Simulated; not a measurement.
# Nb4N4, PBE +U: a self-consistent calculation at fixed positions

Program: an electronic-structure code (development build), plane waves with its own PAW datasets. The cell is strained, with displaced atoms. It was generated, and needn't be a real material.

## Input

Lengths are in Å, energies in eV and positions fractional. Keys for the starting density, mixing and convergence are left out.

```yaml
crystal:
  lattice:
    - [-2.206412, 4.406273, 2.206909]
    - [2.202068, -2.200183, 4.403567]
    - [2.201749, 2.200617, 0.000376]
  atoms:
    - { symbol: Nb, position: [0.257155, 0.396295, 0.882154], spin: 1.0 }
    - { symbol: Nb, position: [0.222413, 0.877751, 0.49117], spin: 1.0 }
    - { symbol: Nb, position: [0.748992, 0.095654, 0.581271], spin: 1.0 }
    - { symbol: Nb, position: [0.75717, 0.643205, 0.122529], spin: 1.0 }
    - { symbol: "N", position: [0.980281, 0.991943, 0.058355] }
    - { symbol: "N", position: [0.006296, 0.507981, 0.43727] }
    - { symbol: "N", position: [0.489176, 0.7723, 0.810523] }
    - { symbol: "N", position: [0.52839, 0.267374, 0.221875] }
kpoints:
  mp_grid: { grid: [4, 4, 6], shift: [0.0, 0.0, 0.5] }
magnetization:
  spin_polarized: true
scf:
  occupations: { method: methfessel_paxton, width: 0.1096 }
hamiltonian:
  pseudopotentials: { kind: paw }
  xc: pbe
  hubbard:
    sites: [{ species: Nb, l: d, u_eff: 0.8 }]
    projectors: all-electron-ortho-atomic
basis:
  ecutwfc: 420
```

## Result

- Free energy: -19747.7019 eV per cell, -2468.4627 eV per atom (its zero depends on the PAW datasets)
- Energy extrapolated to zero smearing: -19747.7016 eV per cell
- Valence electrons: 72
- k-points at the start of the run: 48
- Spin: collinear, with every site's spin moment under 0.01 μB

Electrons near each atom are the smooth valence density's integral over a sphere (radii in Å: Nb 1.40, N 1.02). The spheres may overlap, only waves up to 11 Å⁻¹ are summed, and the values aren't ionic charges.

| Atom | Electrons |
|---|---|
| Nb 1 | 11.71 |
| Nb 2 | 11.88 |
| Nb 3 | 12.08 |
| Nb 4 | 11.94 |
| N 5 | 5.29 |
| N 6 | 5.09 |
| N 7 | 5.13 |
| N 8 | 5.00 |

Long-wave Fourier components of the smooth valence density, as its integral over the cell times exp(-iG·r), in electrons:

| h k l | d, Å | Re | Im |
|---|---|---|---|
| 0 1 0 | 5.311 | 1.44 | 3.61 |
| 1 0 0 | 5.092 | 1.72 | 0.99 |
| 1 -1 0 | 4.043 | 1.23 | 1.06 |
| 1 1 0 | 3.393 | 0.64 | 4.59 |
| 0 0 1 | 2.977 | -0.94 | 0.08 |
| 1 0 1 | 2.977 | 3.58 | -1.69 |
| 0 1 1 | 2.656 | -7.11 | 2.45 |
| 0 2 0 | 2.655 | 2.75 | 1.85 |
| 1 -1 1 | 2.654 | 3.54 | -0.32 |
| 2 0 0 | 2.546 | -10.4 | -1.12 |
| 1 1 1 | 2.543 | -9.24 | 1.28 |
| 1 -2 0 | 2.542 | -9.84 | -0.02 |
| 0 1 -1 | 2.542 | -9.67 | -2.14 |
| 2 -1 0 | 2.469 | -0.19 | 0.07 |

This state isn't known to be the ground state.
